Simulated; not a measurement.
# Ga3Tm2Si2, PBE: a self-consistent calculation at fixed positions

Program: an electronic-structure code (development build), plane waves with its own PAW datasets. The cell is a known structure type with other elements put in, then strained and with its atoms displaced. It was generated, and needn't be a real material.

## Input

Lengths are in Å, energies in eV and positions fractional. Keys for the starting density, mixing and convergence are left out.

```yaml
crystal:
  lattice:
    - [-0.070678, 4.125609, -0.036738]
    - [5.15873, -2.151385, -0.079159]
    - [1.338166, 0.038089, -6.911625]
  atoms:
    - { symbol: Ga, position: [0.001668, 0.998232, 0.001801] }
    - { symbol: Tm, position: [0.618647, 0.227452, 0.668864] }
    - { symbol: Tm, position: [0.412168, 0.782657, 0.324197] }
    - { symbol: Ga, position: [0.309207, 0.612485, 0.85794] }
    - { symbol: Ga, position: [0.746784, 0.396411, 0.138832] }
    - { symbol: Si, position: [0.101325, 0.191188, 0.352892] }
    - { symbol: Si, position: [0.852659, 0.791895, 0.63941] }
kpoints:
  mp_grid: { grid: [5, 4, 3], shift: [0.5, 0.0, 0.5] }
magnetization:
  spin_polarized: false
scf:
  occupations: { method: fermi_dirac }
  lower_state_search: "off"
hamiltonian:
  pseudopotentials: { kind: paw }
  xc: pbe
basis:
  ecutwfc: 420
```

## Result

- Free energy: -38446.2853 eV per cell, -5492.3265 eV per atom (its zero depends on the PAW datasets)
- Energy extrapolated to zero smearing: -38445.9177 eV per cell
- Valence electrons: 93
- k-points at the start of the run: 31
- Spin: not polarised

Electrons near each atom are the smooth valence density's integral over a sphere (radii in Å: Ga 1.40, Tm 1.40, Si 1.40). The spheres may overlap, only waves up to 11 Å⁻¹ are summed, and the values aren't ionic charges.

| Atom | Electrons |
|---|---|
| Ga 1 | 11.90 |
| Tm 2 | 20.90 |
| Tm 3 | 20.92 |
| Ga 4 | 11.97 |
| Ga 5 | 11.94 |
| Si 6 | 3.34 |
| Si 7 | 3.33 |

Long-wave Fourier components of the smooth valence density, as its integral over the cell times exp(-iG·r), in electrons:

| h k l | d, Å | Re | Im |
|---|---|---|---|
| 0 0 1 | 6.884 | 3.47 | -0.51 |
| 0 1 0 | 5.009 | 2.14 | 0.49 |
| 0 1 1 | 4.525 | 15.2 | -0.27 |
| 1 -1 0 | 3.864 | -21.9 | 3.21 |
| 1 0 0 | 3.764 | -19.3 | 3.71 |
| 0 1 -1 | 3.699 | -21.5 | 2.08 |
| 1 -1 -1 | 3.465 | 5.69 | -0.76 |
| 1 0 1 | 3.444 | 13.5 | -2.39 |
| 0 0 2 | 3.442 | -13.7 | -1.15 |
| 1 -1 1 | 3.282 | 21.7 | 0.82 |
| 1 0 -1 | 3.177 | 22.7 | -0.42 |
| 0 1 2 | 3.162 | -26.8 | -0.16 |
| 1 0 2 | 2.670 | 53.7 | -4.23 |
| 1 -1 -2 | 2.655 | 53.1 | -5.77 |

This state isn't known to be the ground state.
